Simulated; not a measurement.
# ScRh3BAu3Li, PBE: a self-consistent calculation at fixed positions

Program: an electronic-structure code (development build), plane waves with its own PAW datasets. The cell is a stack of two films. It was generated, and needn't be a real material.

## Input

Lengths are in Å, energies in eV and positions fractional. Keys for the starting density, mixing and convergence are left out.

```yaml
crystal:
  lattice:
    - [4.123383, 0.035572, -0.04791]
    - [0.035572, 4.039637, 0.101153]
    - [-0.107212, 0.226359, 9.337646]
  atoms:
    - { symbol: Sc, position: [0.137044, 0.844188, 0.124888] }
    - { symbol: Rh, position: [0.14901, 0.351568, 0.354924] }
    - { symbol: Rh, position: [0.655627, 0.873476, 0.359526] }
    - { symbol: Rh, position: [0.640089, 0.337926, 0.119284] }
    - { symbol: B, position: [0.63033, 0.355154, 0.347519] }
    - { symbol: Au, position: [0.819649, 0.927994, 0.849743] }
    - { symbol: Au, position: [0.299899, 0.423382, 0.847559] }
    - { symbol: Au, position: [0.332543, 0.925531, 0.629354] }
    - { symbol: Li, position: [0.816502, 0.397153, 0.640831] }
kpoints:
  mp_grid: { grid: [5, 5, 2], shift: [0.0, 0.0, 0.0] }
magnetization:
  spin_polarized: false
scf:
  occupations: { method: fermi_dirac, width: 0.0667 }
  lower_state_search: "off"
hamiltonian:
  pseudopotentials: { kind: paw }
  xc: pbe
basis:
  ecutwfc: 420
```

## Result

- Free energy: -61155.5608 eV per cell, -6795.0623 eV per atom (its zero depends on the PAW datasets)
- Energy extrapolated to zero smearing: -61155.5260 eV per cell
- Valence electrons: 125
- k-points at the start of the run: 26
- Spin: not polarised

Electrons near each atom are the smooth valence density's integral over a sphere (radii in Å: Sc 1.40, Rh 1.40, B 1.15, Au 1.40, Li 1.40). The spheres may overlap, only waves up to 11 Å⁻¹ are summed, and the values aren't ionic charges.

| Atom | Electrons |
|---|---|
| Sc 1 | 9.43 |
| Rh 2 | 16.37 |
| Rh 3 | 16.42 |
| Rh 4 | 16.19 |
| B 5 | 3.38 |
| Au 6 | 17.79 |
| Au 7 | 17.79 |
| Au 8 | 17.75 |
| Li 9 | 2.73 |

Long-wave Fourier components of the smooth valence density, as its integral over the cell times exp(-iG·r), in electrons:

| h k l | d, Å | Re | Im |
|---|---|---|---|
| 0 0 1 | 9.327 | 4.06 | -1.20 |
| 0 0 2 | 4.663 | -17.2 | 18.3 |
| 1 0 0 | 4.122 | -8.81 | -5.37 |
| 0 1 0 | 4.035 | 8.98 | -2.55 |
| 1 0 -1 | 3.804 | -8.29 | 9.34 |
| 0 1 1 | 3.772 | -17.8 | 3.47 |
| 1 0 1 | 3.738 | 14.8 | 8.28 |
| 0 1 -1 | 3.639 | -1.13 | -14.8 |
| 0 1 2 | 3.129 | 2.45 | -5.93 |
| 1 0 -2 | 3.126 | 5.36 | -7.39 |
| 0 0 3 | 3.109 | -2.57 | -7.44 |
| 1 0 2 | 3.053 | -6.73 | 10.1 |
| 0 1 -2 | 2.979 | -2.33 | 6.74 |
| 1 1 0 | 2.910 | -5.23 | 13.7 |

This state isn't known to be the ground state.
